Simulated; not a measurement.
# ZnSbLi2, r2SCAN: a self-consistent calculation at fixed positions

Program: an electronic-structure code (development build), plane waves with its own PAW datasets. The cell is a known structure type with other elements put in, at an estimated volume, with no exact symmetry. It was generated, and needn't be a real material.

## Input

Lengths are in Å, energies in eV and positions fractional. Keys for the starting density, mixing and convergence are left out.

```yaml
crystal:
  lattice:
    - [-0.05800764, 3.23619151, 3.24222854]
    - [3.08600437, -0.07619831, 3.26041921]
    - [3.07818606, 3.24656387, -0.06838]
  atoms:
    - { symbol: Zn, position: [0.839045, 0.734612, 0.720263] }
    - { symbol: Sb, position: [0.502291, 0.469719, 0.587041] }
    - { symbol: Li, position: [0.037322, 0.023816, 0.978055] }
    - { symbol: Li, position: [0.287523, 0.24369, 0.271775] }
kpoints:
  mp_grid: { grid: [5, 5, 5], shift: [0.0, 0.0, 0.5] }
magnetization:
  spin_polarized: false
scf:
  occupations: { method: fermi_dirac }
  lower_state_search: "off"
hamiltonian:
  pseudopotentials: { kind: paw }
  xc: r2scan
basis:
  ecutwfc: 500
```

## Result

- Free energy: -10235.8560 eV per cell, -2558.9640 eV per atom (its zero depends on the PAW datasets)
- Energy extrapolated to zero smearing: -10235.8321 eV per cell
- Valence electrons: 33
- k-points at the start of the run: 63
- Spin: not polarised

Electrons near each atom are the smooth valence density's integral over a sphere (radii in Å: Zn 1.40, Sb 1.40, Li 1.40). The spheres may overlap, only waves up to 11 Å⁻¹ are summed, and the values aren't ionic charges.

| Atom | Electrons |
|---|---|
| Zn 1 | 11.33 |
| Sb 2 | 13.28 |
| Li 3 | 2.70 |
| Li 4 | 2.83 |

Long-wave Fourier components of the smooth valence density, as its integral over the cell times exp(-iG·r), in electrons:

| h k l | d, Å | Re | Im |
|---|---|---|---|
| 0 1 0 | 3.758 | -9.11 | 4.99 |
| 0 0 1 | 3.745 | -8.96 | 13.0 |
| 1 0 0 | 3.734 | -3.93 | 5.59 |
| 1 1 1 | 3.643 | -9.50 | -3.76 |
| 1 1 0 | 3.284 | 1.38 | 5.32 |
| 1 0 1 | 3.278 | -0.05 | -1.31 |
| 0 1 1 | 3.110 | 0.33 | -5.45 |
| 0 1 -1 | 2.352 | 15.5 | 3.85 |
| 2 1 1 | 2.290 | 13.8 | -9.41 |
| 1 -1 0 | 2.280 | 15.3 | -6.25 |
| 1 0 -1 | 2.277 | 14.0 | -2.13 |
| 1 2 1 | 2.240 | 16.3 | -3.48 |
| 1 1 2 | 2.233 | 13.8 | -6.67 |
| 1 -1 1 | 1.990 | -0.47 | 8.31 |

This state isn't known to be the ground state.
